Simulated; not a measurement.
# I6Tl2Pb2, PBE: a self-consistent calculation at fixed positions

Program: an electronic-structure code (development build), plane waves with its own PAW datasets. The cell is a slab in vacuum. It was generated, and needn't be a real material.

## Input

Lengths are in Å, energies in eV and positions fractional. Keys for the starting density, mixing and convergence are left out.

```yaml
crystal:
  lattice:
    - [4.649366, 0.0, 0.0]
    - [0.585767, -11.761131, 0.0]
    - [0.0, 0.0, 18.893786]
  atoms:
    - { symbol: I, position: [0.86907, 0.741964, 0.148516] }
    - { symbol: I, position: [0.88243, 0.250899, 0.025778] }
    - { symbol: Tl, position: [0.347038, 0.747042, 0.279811] }
    - { symbol: Tl, position: [0.882392, 0.244297, 0.282411] }
    - { symbol: I, position: [0.854238, 0.932557, 0.363203] }
    - { symbol: I, position: [0.36953, 0.441727, 0.198563] }
    - { symbol: I, position: [0.369476, 0.057338, 0.194688] }
    - { symbol: I, position: [0.844799, 0.552652, 0.363558] }
    - { symbol: Pb, position: [0.884807, 0.996792, 0.085861] }
    - { symbol: Pb, position: [0.878128, 0.497462, 0.085178] }
kpoints:
  mp_grid: { grid: [4, 2, 1], shift: [0.5, 0.0, 0.0] }
magnetization:
  spin_polarized: false
scf:
  occupations: { method: fermi_dirac }
  lower_state_search: "off"
hamiltonian:
  pseudopotentials: { kind: paw }
  xc: pbe
basis:
  ecutwfc: 420
```

## Result

- Free energy: -91782.2755 eV per cell, -9178.2275 eV per atom (its zero depends on the PAW datasets)
- Energy extrapolated to zero smearing: -91782.2421 eV per cell
- Valence electrons: 156
- k-points at the start of the run: 4
- Spin: not polarised

Electrons near each atom are the smooth valence density's integral over a sphere (radii in Å: I 1.40, Tl 1.40, Pb 1.40). The spheres may overlap, only waves up to 11 Å⁻¹ are summed, and the values aren't ionic charges.

| Atom | Electrons |
|---|---|
| I 1 | 15.09 |
| I 2 | 15.08 |
| Tl 3 | 11.13 |
| Tl 4 | 11.08 |
| I 5 | 15.02 |
| I 6 | 15.02 |
| I 7 | 15.03 |
| I 8 | 15.02 |
| Pb 9 | 11.80 |
| Pb 10 | 11.81 |

Long-wave Fourier components of the smooth valence density, as the integral over the cell of the density times exp(-iG·r), in electrons:

| h k l | d, Å | Re | Im |
|---|---|---|---|
| 0 0 1 | 18.894 | 33.9 | -112 |
| 0 1 0 | 11.761 | -1.26 | 0.56 |
| 0 1 1 | 9.985 | 8.87 | -16.9 |
| 0 1 -1 | 9.985 | -8.70 | -18.8 |
| 0 0 2 | 9.447 | -29.1 | -22.0 |
| 0 1 2 | 7.365 | -7.63 | -12.8 |
| 0 1 -2 | 7.365 | 8.23 | -12.3 |
| 0 0 3 | 6.298 | 10.2 | -17.4 |
| 0 2 0 | 5.881 | 15.4 | 0.49 |
| 0 2 1 | 5.615 | -6.69 | -14.6 |
| 0 2 -1 | 5.615 | -6.43 | 12.1 |
| 0 1 3 | 5.552 | 8.58 | -9.09 |
| 0 1 -3 | 5.552 | -9.23 | -9.03 |
| 0 2 2 | 4.992 | -2.23 | -0.12 |

This state isn't known to be the ground state.
